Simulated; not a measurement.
# F6H2, r2SCAN: a self-consistent calculation at fixed positions

Program: an electronic-structure code (development build), plane waves with its own PAW datasets. The cell is a known structure type with other elements put in, at an estimated volume. It was generated, and needn't be a real material.

## Input

Lengths are in Å, energies in eV and positions fractional. Keys for the starting density, mixing and convergence are left out.

```yaml
crystal:
  lattice:
    - [2.22552, -4.300817, 0.0]
    - [2.22552, -1.574593, -4.002211]
    - [5.268416, 0.0, 0.0]
  atoms:
    - { symbol: F, position: [0.38, 0.75, 0.75] }
    - { symbol: F, position: [0.12, 0.38, 0.75] }
    - { symbol: F, position: [0.75, 0.12, 0.75] }
    - { symbol: F, position: [0.62, 0.25, 0.25] }
    - { symbol: F, position: [0.88, 0.62, 0.25] }
    - { symbol: F, position: [0.25, 0.88, 0.25] }
    - { symbol: H, position: [0.0, 0.0, 0.0] }
    - { symbol: H, position: [0.5, 0.5, 0.5] }
kpoints:
  mp_grid: { grid: [5, 5, 4], shift: [0.0, 0.0, 0.5] }
magnetization:
  spin_polarized: false
scf:
  occupations: { method: fermi_dirac }
  lower_state_search: "off"
hamiltonian:
  pseudopotentials: { kind: paw }
  xc: r2scan
basis:
  ecutwfc: 500
```

## Result

- Free energy: -4868.3373 eV per cell, -608.5422 eV per atom (its zero depends on the PAW datasets)
- Energy extrapolated to zero smearing: -4868.0052 eV per cell
- Valence electrons: 44
- k-points at the start of the run: 30
- Spin: not polarised

Electrons near each atom are the smooth valence density's integral over a sphere (radii in Å: F 0.96, H 0.66). The spheres may overlap, only waves up to 11 Å⁻¹ are summed, and the values aren't ionic charges.

| Atom | Electrons |
|---|---|
| F 1 | 6.37 |
| F 2 | 6.37 |
| F 3 | 6.37 |
| F 4 | 6.37 |
| F 5 | 6.37 |
| F 6 | 6.37 |
| H 7 | 0.23 |
| H 8 | 0.23 |

Long-wave Fourier components of the smooth valence density, as its integral over the cell times exp(-iG·r), in electrons:

| h k l | d, Å | Re | Im |
|---|---|---|---|
| 0 1 1 | 3.554 | 5.03 | 0.00 |
| 1 0 1 | 3.554 | 5.03 | 0.00 |
| 1 1 0 | 3.554 | 5.03 | 0.00 |
| 1 0 -1 | 2.617 | -3.09 | 0.00 |
| 1 1 2 | 2.617 | -3.09 | 0.00 |
| 0 1 -1 | 2.617 | -3.09 | 0.00 |
| 1 2 1 | 2.421 | -12.8 | 0.00 |
| 1 -1 0 | 2.421 | -12.8 | 0.00 |
| 2 1 1 | 2.421 | -12.8 | 0.00 |
| 0 0 2 | 2.233 | -25.5 | 0.00 |
| 1 -1 1 | 2.128 | -20.3 | 0.00 |
| 1 -1 -1 | 2.128 | 20.3 | 0.00 |
| 1 2 0 | 2.128 | 20.3 | 0.00 |
| 1 2 2 | 2.128 | -20.3 | 0.00 |

This state isn't known to be the ground state.
